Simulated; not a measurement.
# BiCs2F6Mo, a composed functional: a self-consistent calculation at fixed positions

Program: an electronic-structure code (development build), plane waves with its own PAW datasets. The cell is a known structure type with other elements put in, then strained and with its atoms displaced. It was generated, and needn't be a real material.

## Input

Lengths are in Å, energies in eV and positions fractional. Keys for the starting density, mixing and convergence are left out.

```yaml
crystal:
  lattice:
    - [0.052559, 4.543835, 4.614591]
    - [4.915813, -0.068434, 4.735584]
    - [4.81953, 4.568546, 0.027848]
  atoms:
    - { symbol: Bi, position: [0.489769, 0.501753, 0.501541] }
    - { symbol: Cs, position: [0.218702, 0.251198, 0.274152] }
    - { symbol: Cs, position: [0.732345, 0.789983, 0.742912] }
    - { symbol: F, position: [0.768365, 0.20139, 0.249833] }
    - { symbol: F, position: [0.23723, 0.781614, 0.186638] }
    - { symbol: F, position: [0.223168, 0.814229, 0.74444] }
    - { symbol: F, position: [0.784038, 0.202146, 0.797843] }
    - { symbol: F, position: [0.218529, 0.213994, 0.791694] }
    - { symbol: F, position: [0.804323, 0.770128, 0.222448] }
    - { symbol: Mo, position: [0.995684, 0.006811, 0.994704] }
kpoints:
  mp_grid: { grid: [4, 3, 4], shift: [0.0, 0.0, 0.5] }
magnetization:
  spin_polarized: false
scf:
  occupations: { method: cold, width: 0.0712 }
  lower_state_search: "off"
hamiltonian:
  pseudopotentials: { kind: paw }
  xc: { exchange: r2scan, correlation: pbe }
basis:
  ecutwfc: 500
```

## Result

- Free energy: -33608.9134 eV per cell, -3360.8913 eV per atom (its zero depends on the PAW datasets)
- Energy extrapolated to zero smearing: -33608.9133 eV per cell
- Valence electrons: 89
- k-points at the start of the run: 24
- Spin: not polarised

Electrons near each atom are the smooth valence density's integral over a sphere (radii in Å: Bi 1.40, Cs 1.40, F 0.96, Mo 1.40). The spheres may overlap, only waves up to 11 Å⁻¹ are summed, and the values aren't ionic charges.

| Atom | Electrons |
|---|---|
| Bi 1 | 12.62 |
| Cs 2 | 6.69 |
| Cs 3 | 6.70 |
| F 4 | 6.71 |
| F 5 | 6.75 |
| F 6 | 6.72 |
| F 7 | 6.79 |
| F 8 | 6.75 |
| F 9 | 6.75 |
| Mo 10 | 12.96 |

Long-wave Fourier components of the smooth valence density, as its integral over the cell times exp(-iG·r), in electrons:

| h k l | d, Å | Re | Im |
|---|---|---|---|
| 0 1 0 | 5.529 | 10.8 | -0.44 |
| 1 1 1 | 5.421 | 7.22 | -0.42 |
| 0 0 1 | 5.385 | 5.17 | 0.62 |
| 1 0 0 | 5.344 | 7.16 | -0.74 |
| 0 1 1 | 4.839 | 24.2 | 3.46 |
| 1 1 0 | 4.659 | 24.5 | -0.06 |
| 1 0 1 | 4.590 | 24.8 | -0.60 |
| 1 2 1 | 3.410 | 15.7 | 0.60 |
| 1 -1 0 | 3.345 | 14.7 | 2.33 |
| 1 1 2 | 3.316 | 14.6 | -2.11 |
| 1 0 -1 | 3.305 | 13.2 | 0.91 |
| 0 1 -1 | 3.303 | 14.7 | -2.91 |
| 2 1 1 | 3.237 | 14.2 | 4.10 |
| 0 2 1 | 2.932 | -5.10 | 1.04 |

This state isn't known to be the ground state.
